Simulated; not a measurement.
# Rb2O2Cl2, r2SCAN: a self-consistent calculation at fixed positions

Program: an electronic-structure code (development build), plane waves with its own PAW datasets. The cell is a known structure type with other elements put in, then strained and with its atoms displaced. It was generated, and needn't be a real material.

## Input

Lengths are in Å, energies in eV and positions fractional. Keys for the starting density, mixing and convergence are left out.

```yaml
crystal:
  lattice:
    - [4.203249, -0.049141, -0.01038]
    - [-0.049141, 4.158868, 0.022096]
    - [-0.017603, 0.037472, 7.26249]
  atoms:
    - { symbol: Rb, position: [0.037341, 0.47065, 0.173008] }
    - { symbol: Rb, position: [0.502574, 0.958128, 0.815623] }
    - { symbol: O, position: [0.986956, 0.928941, 0.013797] }
    - { symbol: O, position: [0.470006, 0.553431, 0.010259] }
    - { symbol: Cl, position: [0.020783, 0.47354, 0.608232] }
    - { symbol: Cl, position: [0.5133, 0.000892, 0.370409] }
kpoints:
  mp_grid: { grid: [4, 4, 3], shift: [0.0, 0.0, 0.5] }
magnetization:
  spin_polarized: false
scf:
  occupations: { method: fermi_dirac }
  lower_state_search: "off"
hamiltonian:
  pseudopotentials: { kind: paw }
  xc: r2scan
basis:
  ecutwfc: 500
```

## Result

- Free energy: -9854.1422 eV per cell, -1642.3570 eV per atom (its zero depends on the PAW datasets)
- Energy extrapolated to zero smearing: -9853.9367 eV per cell
- Valence electrons: 44
- k-points at the start of the run: 26
- Spin: not polarised

Electrons near each atom are the smooth valence density's integral over a sphere (radii in Å: Rb 1.40, O 0.95, Cl 1.28). The spheres may overlap, only waves up to 11 Å⁻¹ are summed, and the values aren't ionic charges.

| Atom | Electrons |
|---|---|
| Rb 1 | 7.66 |
| Rb 2 | 7.61 |
| O 3 | 5.35 |
| O 4 | 5.37 |
| Cl 5 | 6.03 |
| Cl 6 | 6.01 |

Long-wave Fourier components of the smooth valence density, as its integral over the cell times exp(-iG·r), in electrons:

| h k l | d, Å | Re | Im |
|---|---|---|---|
| 0 0 1 | 7.262 | 8.90 | -1.25 |
| 1 0 0 | 4.202 | -0.10 | -2.03 |
| 0 1 0 | 4.158 | -0.23 | 3.51 |
| 1 0 -1 | 3.645 | 0.44 | 2.58 |
| 0 0 2 | 3.631 | 3.81 | -1.86 |
| 1 0 1 | 3.630 | -0.58 | -4.26 |
| 0 1 1 | 3.625 | -1.53 | 7.47 |
| 0 1 -1 | 3.592 | 1.13 | 1.28 |
| 1 -1 0 | 2.991 | -6.64 | 4.71 |
| 1 1 0 | 2.922 | -6.58 | 0.93 |
| 1 -1 -1 | 2.776 | 8.72 | 1.33 |
| 1 -1 1 | 2.755 | 8.75 | 0.35 |
| 1 0 -2 | 2.754 | 2.66 | 11.7 |
| 0 1 2 | 2.749 | -2.59 | 14.1 |

This state isn't known to be the ground state.
